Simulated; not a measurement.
# Ta2O9SrBa3, a composed functional: a self-consistent calculation at fixed positions

Program: an electronic-structure code (development build), plane waves with its own PAW datasets. The cell is strained, with displaced atoms. It was generated, and needn't be a real material.

## Input

Lengths are in Å, energies in eV and positions fractional. Keys for the starting density, mixing and convergence are left out.

```yaml
crystal:
  lattice:
    - [3.013916, 5.253806, -0.010889]
    - [-3.022591, 5.258814, -0.016712]
    - [0.007311, -0.020006, 7.604423]
  atoms:
    - { symbol: Ta, position: [0.327961, 0.317926, 0.168696] }
    - { symbol: Ta, position: [0.675871, 0.679213, 0.824355] }
    - { symbol: O, position: [0.16459, 0.658403, 0.319131] }
    - { symbol: O, position: [0.176494, 0.149011, 0.357437] }
    - { symbol: O, position: [0.647703, 0.180864, 0.335405] }
    - { symbol: O, position: [0.813571, 0.354567, 0.685535] }
    - { symbol: O, position: [0.324154, 0.823046, 0.676071] }
    - { symbol: O, position: [0.841231, 0.848072, 0.675605] }
    - { symbol: Sr, position: [0.995571, 0.000711, 0.510347] }
    - { symbol: Ba, position: [0.991791, 0.009165, 0.999482] }
    - { symbol: O, position: [0.513061, 0.487405, 0.00298] }
    - { symbol: O, position: [0.014436, 0.490167, 0.018479] }
    - { symbol: O, position: [0.488051, 0.003017, 0.9912] }
    - { symbol: Ba, position: [0.322033, 0.352788, 0.663549] }
    - { symbol: Ba, position: [0.691844, 0.651586, 0.339657] }
kpoints:
  mp_grid: { grid: [4, 4, 3], shift: [0.5, 0.0, 0.0] }
magnetization:
  spin_polarized: false
scf:
  occupations: { method: fermi_dirac, width: 0.016 }
  lower_state_search: "off"
hamiltonian:
  pseudopotentials: { kind: paw }
  xc: { exchange: r2scan, correlation: pbe }
basis:
  ecutwfc: 500
```

## Result

- Free energy: -46468.1772 eV per cell, -3097.8785 eV per atom (its zero depends on the PAW datasets)
- Energy extrapolated to zero smearing: -46468.1772 eV per cell
- Valence electrons: 120
- k-points at the start of the run: 24
- Spin: not polarised

Electrons near each atom are the smooth valence density's integral over a sphere (radii in Å: Ta 1.40, O 0.95, Sr 1.40, Ba 1.40). The spheres may overlap, only waves up to 11 Å⁻¹ are summed, and the values aren't ionic charges.

| Atom | Electrons |
|---|---|
| Ta 1 | 11.07 |
| Ta 2 | 11.01 |
| O 3 | 5.68 |
| O 4 | 5.69 |
| O 5 | 5.69 |
| O 6 | 5.72 |
| O 7 | 5.68 |
| O 8 | 5.73 |
| Sr 9 | 8.80 |
| Ba 10 | 7.31 |
| O 11 | 5.64 |
| O 12 | 5.73 |
| O 13 | 5.72 |
| Ba 14 | 7.31 |
| Ba 15 | 7.31 |

Long-wave Fourier components of the smooth valence density, as its integral over the cell times exp(-iG·r), in electrons:

| h k l | d, Å | Re | Im |
|---|---|---|---|
| 0 0 1 | 7.604 | 2.23 | 1.27 |
| 1 1 0 | 5.256 | -3.27 | 1.24 |
| 0 1 0 | 5.239 | -2.62 | -1.04 |
| 1 0 0 | 5.231 | -1.05 | -0.17 |
| 1 1 -1 | 4.335 | -23.1 | -2.18 |
| 0 1 -1 | 4.323 | 4.65 | -1.99 |
| 1 1 1 | 4.313 | 1.85 | 1.98 |
| 1 0 -1 | 4.312 | 3.57 | 0.14 |
| 1 0 1 | 4.308 | -23.4 | 0.20 |
| 0 1 1 | 4.305 | -23.6 | 0.48 |
| 0 0 2 | 3.802 | -3.91 | -0.24 |
| 1 1 -2 | 3.088 | -2.96 | 0.29 |
| 0 1 -2 | 3.083 | 15.0 | -5.21 |
| 1 0 -2 | 3.077 | 14.8 | 0.28 |

This state isn't known to be the ground state.
